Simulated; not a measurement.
# B6Ni3Er2, a composed functional: a self-consistent calculation at fixed positions

Program: an electronic-structure code (development build), plane waves with its own PAW datasets. The cell is strained, with displaced atoms. It was generated, and needn't be a real material.

## Input

Lengths are in Å, energies in eV and positions fractional. Keys for the starting density, mixing and convergence are left out.

```yaml
crystal:
  lattice:
    - [3.875439, 4.366362, -0.22012]
    - [3.814856, -4.312313, 0.042537]
    - [0.079832, 0.105343, -3.530947]
  atoms:
    - { symbol: B, position: [0.33211, 0.324126, 0.506873] }
    - { symbol: B, position: [0.676542, 0.673482, 0.510654] }
    - { symbol: Ni, position: [0.001501, 0.999736, 0.499345] }
    - { symbol: B, position: [0.391839, 0.078148, 0.499249] }
    - { symbol: B, position: [0.607928, 0.918566, 0.503478] }
    - { symbol: B, position: [0.079809, 0.396753, 0.506752] }
    - { symbol: B, position: [0.925319, 0.60504, 0.497627] }
    - { symbol: Ni, position: [0.227013, 0.221849, 0.004308] }
    - { symbol: Ni, position: [0.772807, 0.773599, 0.996459] }
    - { symbol: Er, position: [0.269855, 0.723898, 0.997776] }
    - { symbol: Er, position: [0.726418, 0.272137, 0.000448] }
kpoints:
  mp_grid: { grid: [3, 3, 5], shift: [0.0, 0.0, 0.5] }
magnetization:
  spin_polarized: false
scf:
  occupations: { method: fermi_dirac, width: 0.0981 }
  lower_state_search: "off"
hamiltonian:
  pseudopotentials: { kind: paw }
  xc: { exchange: { rpbe: 0.43, b88: 0.57 }, correlation: lyp }
basis:
  ecutwfc: 420
```

## Result

- Free energy: -42682.4638 eV per cell, -3880.2240 eV per atom (its zero depends on the PAW datasets)
- Energy extrapolated to zero smearing: -42681.8945 eV per cell
- Valence electrons: 116
- k-points at the start of the run: 23
- Spin: not polarised

Electrons near each atom are the smooth valence density's integral over a sphere (radii in Å: B 1.15, Ni 1.38, Er 1.40). The spheres may overlap, only waves up to 11 Å⁻¹ are summed, and the values aren't ionic charges.

| Atom | Electrons |
|---|---|
| B 1 | 3.71 |
| B 2 | 3.75 |
| Ni 3 | 17.97 |
| B 4 | 3.51 |
| B 5 | 3.48 |
| B 6 | 3.45 |
| B 7 | 3.50 |
| Ni 8 | 18.41 |
| Ni 9 | 18.43 |
| Er 10 | 20.11 |
| Er 11 | 20.11 |

Long-wave Fourier components of the smooth valence density, as its integral over the cell times exp(-iG·r), in electrons:

| h k l | d, Å | Re | Im |
|---|---|---|---|
| 1 0 0 | 5.784 | 14.3 | -0.23 |
| 0 1 0 | 5.716 | 14.3 | 0.08 |
| 1 -1 0 | 4.333 | 13.8 | -0.69 |
| 1 1 0 | 3.842 | 9.86 | 0.35 |
| 0 0 1 | 3.523 | 35.9 | 0.33 |
| 1 0 1 | 3.113 | -13.3 | -0.06 |
| 0 1 -1 | 3.007 | -11.6 | 0.14 |
| 0 1 1 | 2.992 | -13.4 | -0.24 |
| 1 0 -1 | 2.915 | -12.0 | 0.23 |
| 2 0 0 | 2.892 | -39.0 | -0.88 |
| 0 2 0 | 2.858 | -38.2 | -1.37 |
| 1 -1 1 | 2.817 | -14.2 | -0.26 |
| 2 -1 0 | 2.715 | 25.6 | -0.10 |
| 1 -2 0 | 2.693 | 27.7 | -0.41 |

This state isn't known to be the ground state.
